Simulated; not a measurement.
# Al8N7, PBE: a self-consistent calculation at fixed positions

Program: an electronic-structure code (development build), plane waves with its own PAW datasets. The cell is a crystal's, with a point defect. It was generated, and needn't be a real material.

## Input

Lengths are in Å, energies in eV and positions fractional. Keys for the starting density, mixing and convergence are left out.

```yaml
crystal:
  lattice:
    - [0.0, 4.44484643, 4.44484643]
    - [4.44484643, 0.0, 4.44484643]
    - [4.44484643, 4.44484643, 0.0]
  atoms:
    - { symbol: Al, position: [0.0, 0.0, 0.0] }
    - { symbol: Al, position: [0.0, 0.0, 0.5] }
    - { symbol: Al, position: [0.0, 0.5, 0.0] }
    - { symbol: Al, position: [0.027223414, 0.490925529, 0.490925529], spin: 0.25 }
    - { symbol: Al, position: [0.5, 0.0, 0.0] }
    - { symbol: Al, position: [0.490925529, 0.027223414, 0.490925529], spin: 0.25 }
    - { symbol: Al, position: [0.490925529, 0.490925529, 0.027223414], spin: 0.25 }
    - { symbol: Al, position: [0.490925529, 0.490925529, 0.490925529], spin: 0.25 }
    - { symbol: "N", position: [0.125, 0.125, 0.125] }
    - { symbol: "N", position: [0.125, 0.125, 0.625] }
    - { symbol: "N", position: [0.125, 0.625, 0.125] }
    - { symbol: "N", position: [0.125, 0.625, 0.625] }
    - { symbol: "N", position: [0.625, 0.125, 0.125] }
    - { symbol: "N", position: [0.625, 0.125, 0.625] }
    - { symbol: "N", position: [0.625, 0.625, 0.125] }
kpoints:
  mp_grid: { grid: [4, 4, 4], shift: [0.0, 0.0, 0.0] }
magnetization:
  spin_polarized: true
scf:
  occupations: { method: fermi_dirac, width: 0.0133 }
hamiltonian:
  pseudopotentials: { kind: paw }
  xc: pbe
basis:
  ecutwfc: 420
```

## Result

- Free energy: -7003.9198 eV per cell, -466.9280 eV per atom (its zero depends on the PAW datasets)
- Energy extrapolated to zero smearing: -7003.9183 eV per cell
- Valence electrons: 59
- k-points at the start of the run: 8
- Spin: collinear
- Total spin moment of the cell: about -0.5 μB

Electrons near each atom are the smooth valence density's integral over a sphere (radii in Å: Al 1.40, N 1.02). The spheres may overlap, only waves up to 11 Å⁻¹ are summed, and the values aren't ionic charges. The spin moments are the program's own, from other spheres that don't overlap.

| Atom | Electrons | Spin moment, μB |
|---|---|---|
| Al 1 | 3.19 | 0.00 |
| Al 2 | 3.19 | 0.00 |
| Al 3 | 3.19 | 0.00 |
| Al 4 | 3.07 | -0.01 |
| Al 5 | 3.19 | 0.00 |
| Al 6 | 3.07 | -0.01 |
| Al 7 | 3.07 | -0.01 |
| Al 8 | 3.07 | -0.01 |
| N 9 | 5.11 | -0.01 |
| N 10 | 5.13 | -0.01 |
| N 11 | 5.13 | -0.01 |
| N 12 | 5.13 | -0.01 |
| N 13 | 5.13 | -0.01 |
| N 14 | 5.13 | -0.01 |
| N 15 | 5.13 | -0.01 |

Long-wave Fourier components of the smooth valence density, as its integral over the cell times exp(-iG·r), in electrons:

| h k l | d, Å | Re | Im |
|---|---|---|---|
| 0 0 1 | 5.133 | 3.09 | -3.69 |
| 0 1 0 | 5.133 | 3.09 | -3.69 |
| 1 0 0 | 5.133 | 3.09 | -3.69 |
| 1 1 1 | 5.133 | -3.09 | -3.69 |
| 0 1 1 | 4.445 | 0.00 | 4.87 |
| 1 0 1 | 4.445 | 0.00 | 4.87 |
| 1 1 0 | 4.445 | 0.00 | 4.87 |
| 1 2 1 | 3.143 | 3.49 | 0.00 |
| 2 1 1 | 3.143 | 3.49 | 0.00 |
| 0 1 -1 | 3.143 | -3.49 | 0.00 |
| 1 0 -1 | 3.143 | -3.49 | 0.00 |
| 1 1 2 | 3.143 | 3.49 | 0.00 |
| 1 -1 0 | 3.143 | -3.49 | 0.00 |
| 0 1 2 | 2.680 | -2.17 | -2.29 |

This state isn't known to be the ground state.
